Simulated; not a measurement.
# NiMn3N, r2SCAN0: a self-consistent calculation at fixed positions

Program: an electronic-structure code (development build), plane waves with its own PAW datasets. The cell is strained, with displaced atoms. It was generated, and needn't be a real material.

## Input

Lengths are in Å, energies in eV and positions fractional. Keys for the starting density, mixing and convergence are left out.

```yaml
crystal:
  lattice:
    - [3.816706, -0.021488, -0.003227]
    - [-0.021488, 3.834977, -0.004999]
    - [-0.003227, -0.004999, 3.837508]
  atoms:
    - { symbol: Ni, position: [0.000329, 0.992078, 0.001814], spin: 2.0 }
    - { symbol: Mn, position: [0.979478, 0.50388, 0.526668], spin: 4.5 }
    - { symbol: Mn, position: [0.476637, 0.994357, 0.517081], spin: 4.5 }
    - { symbol: Mn, position: [0.511238, 0.492625, 0.013291], spin: 4.5 }
    - { symbol: "N", position: [0.49752, 0.485343, 0.465988] }
kpoints:
  mp_grid: { grid: [5, 5, 5], shift: [0, 0, 0] }
magnetization:
  spin_polarized: true
scf:
  occupations: { method: fermi_dirac }
hamiltonian:
  pseudopotentials: { kind: paw }
  xc: r2scan0
basis:
  ecutwfc: 500
```

## Result

- Free energy: -17935.3769 eV per cell, -3587.0754 eV per atom (its zero depends on the PAW datasets)
- Energy extrapolated to zero smearing: -17935.3747 eV per cell
- Valence electrons: 68
- k-points at the start of the run: 63
- Spin: collinear
- Total spin moment of the cell: about 12.0 μB

Electrons near each atom are the smooth valence density's integral over a sphere (radii in Å: Ni 1.38, Mn 1.40, N 1.02). The spheres may overlap, only waves up to 11 Å⁻¹ are summed, and the values aren't ionic charges. The spin moments are the program's own, from other spheres that don't overlap.

| Atom | Electrons | Spin moment, μB |
|---|---|---|
| Ni 1 | 17.67 | 1.05 |
| Mn 2 | 15.05 | 3.30 |
| Mn 3 | 15.01 | 3.35 |
| Mn 4 | 15.21 | 3.12 |
| N 5 | 5.46 | -0.12 |

Long-wave Fourier components of the smooth valence density, as the integral over the cell of the density times exp(-iG·r), in electrons:

| h k l | d, Å | Re | Im |
|---|---|---|---|
| 0 0 1 | 3.837 | -0.30 | 1.24 |
| 0 1 0 | 3.835 | -0.62 | 0.55 |
| 1 0 0 | 3.817 | -0.56 | 0.54 |
| 1 -1 0 | 2.720 | 6.37 | -4.64 |
| 0 1 -1 | 2.716 | 6.36 | -0.88 |
| 0 1 1 | 2.709 | 6.01 | 0.70 |
| 1 0 -1 | 2.708 | 6.37 | -1.07 |
| 1 0 1 | 2.704 | 6.34 | 2.82 |
| 1 1 0 | 2.690 | 6.42 | -2.05 |
| 1 -1 1 | 2.220 | 33.5 | -2.81 |
| 1 -1 -1 | 2.219 | 33.1 | 4.43 |
| 1 1 -1 | 2.206 | 32.8 | 6.02 |
| 1 1 1 | 2.200 | 33.5 | -1.18 |
| 0 0 2 | 1.919 | 33.0 | -4.47 |

This state isn't known to be the ground state.
